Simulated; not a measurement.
# NaGdS2, r2SCAN: a self-consistent calculation at fixed positions

Program: an electronic-structure code (development build), plane waves with its own PAW datasets. The cell is strained, with displaced atoms. It was generated, and needn't be a real material.

## Input

Lengths are in Å, energies in eV and positions fractional. Keys for the starting density, mixing and convergence are left out.

```yaml
crystal:
  lattice:
    - [2.055607, 3.517812, 0.004846]
    - [-2.017569, 3.495851, -0.00831]
    - [-2.00853, 1.154658, 6.713775]
  atoms:
    - { symbol: Na, position: [0.03702, 0.072008, 0.007826] }
    - { symbol: Gd, position: [0.475812, 0.951953, 0.520535], spin: -4.0 }
    - { symbol: S, position: [0.283452, 0.52772, 0.712457] }
    - { symbol: S, position: [0.714019, 0.50121, 0.258508] }
kpoints:
  mp_grid: { grid: [5, 5, 3], shift: [0.5, 0.0, 0.5] }
magnetization:
  spin_polarized: true
scf:
  occupations: { method: methfessel_paxton, width: 0.073 }
  lower_state_search: "off"
hamiltonian:
  pseudopotentials: { kind: paw }
  xc: r2scan
basis:
  ecutwfc: 500
```

## Result

- Free energy: -12653.9113 eV per cell, -3163.4778 eV per atom (its zero depends on the PAW datasets)
- Valence electrons: 39
- Spin: collinear
- Total spin moment of the cell: about -7.0 μB

Electrons near each atom are the smooth valence density's integral over a sphere (radii in Å: Na 1.40, Gd 1.40, S 1.32). The spheres may overlap, only waves up to 11 Å⁻¹ are summed, and the values aren't ionic charges. The spin moments are the program's own, from other spheres that don't overlap.

| Atom | Electrons | Spin moment, μB |
|---|---|---|
| Na 1 | 8.25 | 0.00 |
| Gd 2 | 15.76 | -6.87 |
| S 3 | 5.56 | 0.03 |
| S 4 | 5.35 | 0.03 |

Long-wave Fourier components of the smooth valence density, as the integral over the cell of the density times exp(-iG·r), in electrons:

| h k l | d, Å | Re | Im |
|---|---|---|---|
| 0 0 1 | 6.721 | -8.76 | 1.36 |
| 1 0 0 | 3.489 | -6.17 | -3.42 |
| 1 1 0 | 3.455 | -2.91 | -9.68 |
| 0 1 1 | 3.450 | -4.82 | -5.38 |
| 0 0 2 | 3.360 | 11.8 | -4.74 |
| 1 0 -1 | 3.334 | 11.7 | 2.39 |
| 0 1 0 | 3.317 | 10.6 | 0.92 |
| 1 1 1 | 3.311 | 9.50 | -1.07 |
| 1 0 1 | 2.903 | 21.5 | -1.12 |
| 1 1 -1 | 2.880 | 18.0 | 0.77 |
| 0 1 2 | 2.870 | 20.4 | -2.56 |
| 0 1 -1 | 2.654 | -1.63 | -6.55 |
| 1 0 -2 | 2.653 | -0.20 | -4.91 |
| 1 1 2 | 2.645 | -4.64 | -6.33 |

This state isn't known to be the ground state.
